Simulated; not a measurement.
# Se4TiW, a composed functional: a self-consistent calculation at fixed positions

Program: an electronic-structure code (development build), plane waves with its own PAW datasets. The cell is a known structure type with other elements put in, then strained and with its atoms displaced. It was generated, and needn't be a real material.

## Input

Lengths are in Å, energies in eV and positions fractional. Keys for the starting density, mixing and convergence are left out.

```yaml
crystal:
  lattice:
    - [6.31834, 0.162226, -0.12282]
    - [0.097575, 3.675199, 0.027538]
    - [-0.124834, 0.046535, 6.194298]
  atoms:
    - { symbol: Se, position: [0.252321, 0.101499, 0.304435], spin: 0.0 }
    - { symbol: Se, position: [0.769222, 0.98491, 0.648341], spin: 0.0 }
    - { symbol: Ti, position: [0.017915, 0.011748, 0.059998], spin: 1.0 }
    - { symbol: Se, position: [0.244416, 0.569999, 0.788765], spin: 0.0 }
    - { symbol: Se, position: [0.76091, 0.492756, 0.14062], spin: 0.0 }
    - { symbol: W, position: [0.035819, 0.537106, 0.486621], spin: 1.0 }
kpoints:
  mp_grid: { grid: [2, 3, 2], shift: [0, 0, 0] }
magnetization:
  spin_polarized: true
scf:
  occupations: { method: fermi_dirac }
hamiltonian:
  pseudopotentials: { kind: paw }
  xc: { exchange: pbesol, correlation: pbesol, exx: { coeff: 0.326 } }
basis:
  ecutwfc: 420
```

## Result

The hybrid ran on the mesh above. Its free energy and density were then corrected to a 3×5×3 mesh, by adding the change that a PBEsol run showed between the two meshes.

- Free energy: -34556.8926 eV per cell, -5759.4821 eV per atom (its zero depends on the PAW datasets)
- Valence electrons: 90
- k-points at the start of the run: 8
- Spin: collinear, with every site's spin moment under 0.01 μB

Electrons near each atom are the smooth valence density's integral over a sphere (radii in Å: Se 1.40, Ti 1.40, W 1.40). The spheres may overlap, only waves up to 11 Å⁻¹ are summed, and the values aren't ionic charges.

| Atom | Electrons |
|---|---|
| Se 1 | 15.45 |
| Se 2 | 14.95 |
| Ti 3 | 11.12 |
| Se 4 | 15.21 |
| Se 5 | 15.08 |
| W 6 | 12.44 |

Long-wave Fourier components of the smooth valence density, as its integral over the cell times exp(-iG·r), in electrons:

| h k l | d, Å | Re | Im |
|---|---|---|---|
| 1 0 0 | 6.308 | 24.8 | -3.82 |
| 0 0 1 | 6.190 | -2.90 | -3.89 |
| 1 0 -1 | 4.510 | -1.05 | 6.12 |
| 1 0 1 | 4.332 | -1.96 | 0.05 |
| 0 1 0 | 3.671 | -1.57 | -0.07 |
| 1 1 0 | 3.248 | -1.98 | 3.48 |
| 0 1 1 | 3.181 | -17.2 | -2.76 |
| 2 0 0 | 3.154 | -30.2 | -1.25 |
| 0 1 -1 | 3.135 | 7.27 | 3.03 |
| 1 -1 0 | 3.103 | 2.36 | 0.31 |
| 0 0 2 | 3.095 | -11.1 | -13.2 |
| 1 1 -1 | 2.883 | 49.7 | -20.6 |
| 1 1 1 | 2.869 | -19.0 | -3.69 |
| 2 0 -1 | 2.857 | 1.37 | 4.20 |

This state isn't known to be the ground state.
